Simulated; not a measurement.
# Mo4SeS7Al, r2SCAN: a self-consistent calculation at fixed positions

Program: an electronic-structure code (development build), plane waves with its own PAW datasets. The cell is a crystal's, with a point defect. It was generated, and needn't be a real material.

## Input

Lengths are in Å, energies in eV and positions fractional. Keys for the starting density, mixing and convergence are left out.

```yaml
crystal:
  lattice:
    - [6.917306, 0.001907, -0.121667]
    - [3.42113, 5.743826, -0.223328]
    - [3.320213, 1.746732, 5.496987]
  atoms:
    - { symbol: Mo, position: [0.43656, 0.392591, 0.375681] }
    - { symbol: Se, position: [0.64917, 0.616429, 0.64551] }
    - { symbol: S, position: [0.637259, 0.610534, 0.119644] }
    - { symbol: S, position: [0.125552, 0.625235, 0.621864] }
    - { symbol: S, position: [0.615414, 0.102062, 0.644438] }
    - { symbol: Al, position: [0.005366, 0.025702, 0.958373] }
    - { symbol: S, position: [0.138393, 0.143794, 0.600973] }
    - { symbol: S, position: [0.60874, 0.142657, 0.128786] }
    - { symbol: S, position: [0.138067, 0.644101, 0.140755] }
    - { symbol: S, position: [0.143377, 0.155089, 0.120113] }
    - { symbol: Mo, position: [0.387494, 0.401532, 0.818675] }
    - { symbol: Mo, position: [0.809349, 0.392666, 0.408203] }
    - { symbol: Mo, position: [0.386609, 0.819804, 0.429453] }
kpoints:
  mp_grid: { grid: [3, 3, 3], shift: [0.5, 0.5, 0.5] }
magnetization:
  spin_polarized: false
scf:
  occupations: { method: methfessel_paxton, width: 0.0128 }
  lower_state_search: "off"
hamiltonian:
  pseudopotentials: { kind: paw }
  xc: r2scan
basis:
  ecutwfc: 500
```

## Result

- Free energy: -32238.4584 eV per cell, -2479.8814 eV per atom (its zero depends on the PAW datasets)
- Energy extrapolated to zero smearing: -32238.4584 eV per cell
- Valence electrons: 117
- k-points at the start of the run: 14
- Spin: not polarised

Electrons near each atom are the smooth valence density's integral over a sphere (radii in Å: Mo 1.40, Se 1.40, S 1.32, Al 1.40). The spheres may overlap, only waves up to 11 Å⁻¹ are summed, and the values aren't ionic charges.

| Atom | Electrons |
|---|---|
| Mo 1 | 13.39 |
| Se 2 | 15.74 |
| S 3 | 5.84 |
| S 4 | 5.79 |
| S 5 | 5.74 |
| Al 6 | 2.87 |
| S 7 | 5.75 |
| S 8 | 5.61 |
| S 9 | 5.50 |
| S 10 | 5.53 |
| Mo 11 | 13.14 |
| Mo 12 | 13.18 |
| Mo 13 | 13.02 |

Long-wave Fourier components of the smooth valence density, as its integral over the cell times exp(-iG·r), in electrons:

| h k l | d, Å | Re | Im |
|---|---|---|---|
| 1 0 0 | 5.610 | -28.5 | -2.01 |
| 0 0 1 | 5.602 | -27.3 | -0.96 |
| 0 1 0 | 5.527 | -28.8 | -5.43 |
| 1 1 1 | 5.458 | -11.0 | 15.4 |
| 1 1 0 | 4.982 | 12.4 | -10.1 |
| 1 0 1 | 4.841 | 9.62 | -9.46 |
| 0 1 1 | 4.613 | 6.13 | -9.47 |
| 0 1 -1 | 3.488 | 12.4 | -0.64 |
| 2 1 1 | 3.456 | -2.71 | 5.63 |
| 1 0 -1 | 3.438 | 10.9 | -1.96 |
| 1 -1 0 | 3.357 | 10.6 | -5.41 |
| 1 2 1 | 3.334 | -5.17 | 5.31 |
| 1 1 2 | 3.322 | -6.08 | -1.01 |
| 1 1 -1 | 3.005 | -1.69 | 20.5 |

This state isn't known to be the ground state.
